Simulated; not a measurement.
# CsBi, HSE06 with spin-orbit coupling: a self-consistent calculation at fixed positions

Program: an electronic-structure code (development build), plane waves with its own PAW datasets. The cell is a known structure type with other elements put in, at an estimated volume. It was generated, and needn't be a real material.

## Input

Lengths are in Å, energies in eV and positions fractional. Keys for the starting density, mixing and convergence are left out.

```yaml
crystal:
  lattice:
    - [0.0, 3.541228, 3.541228]
    - [3.541228, 0.0, 3.541228]
    - [3.541228, 3.541228, 0.0]
  atoms:
    - { symbol: Cs, position: [0.0, 0.0, 0.0] }
    - { symbol: Bi, position: [0.5, 0.5, 0.5] }
kpoints:
  mp_grid: { grid: [3, 3, 3], shift: [0, 0, 0] }
magnetization:
  noncollinear: true
  spin_orbit: true
scf:
  occupations: { method: gaussian, width: 0.0293 }
hamiltonian:
  pseudopotentials: { kind: paw_fr }
  xc: hse06
basis:
  ecutwfc: 420
```

## Result

The hybrid ran on the mesh above. Its free energy and density were then corrected to a 5×5×5 mesh, by adding the change that a PBE run showed between the two meshes.

- Free energy: -18086.1481 eV per cell, -9043.0740 eV per atom (its zero depends on the PAW datasets)
- Valence electrons: 24
- k-points at the start of the run: 4
- Spin: spinor wavefunctions, with every site's spin moment under 0.01 μB

Electrons near each atom are the smooth valence density's integral over a sphere (radii in Å: Cs 1.40, Bi 1.40). The spheres may overlap, only waves up to 11 Å⁻¹ are summed, and the values aren't ionic charges.

| Atom | Electrons |
|---|---|
| Cs 1 | 6.74 |
| Bi 2 | 12.91 |

Long-wave Fourier components of the smooth valence density, as its integral over the cell times exp(-iG·r), in electrons:

| h k l | d, Å | Re | Im |
|---|---|---|---|
| 0 0 1 | 4.089 | -5.61 | 0.00 |
| 0 1 0 | 4.089 | -5.61 | 0.00 |
| 1 0 0 | 4.089 | -5.61 | 0.00 |
| 1 1 1 | 4.089 | -5.61 | 0.00 |
| 0 1 1 | 3.541 | 13.3 | 0.00 |
| 1 0 1 | 3.541 | 13.3 | 0.00 |
| 1 1 0 | 3.541 | 13.3 | 0.00 |
| 0 1 -1 | 2.504 | 8.19 | 0.00 |
| 1 0 -1 | 2.504 | 8.19 | 0.00 |
| 1 1 2 | 2.504 | 8.19 | 0.00 |
| 1 -1 0 | 2.504 | 8.19 | 0.00 |
| 1 2 1 | 2.504 | 8.19 | 0.00 |
| 2 1 1 | 2.504 | 8.19 | 0.00 |
| 0 1 2 | 2.135 | -3.95 | 0.00 |

A later search on this cell and these settings reached a lower state, so the state above isn't the ground state.
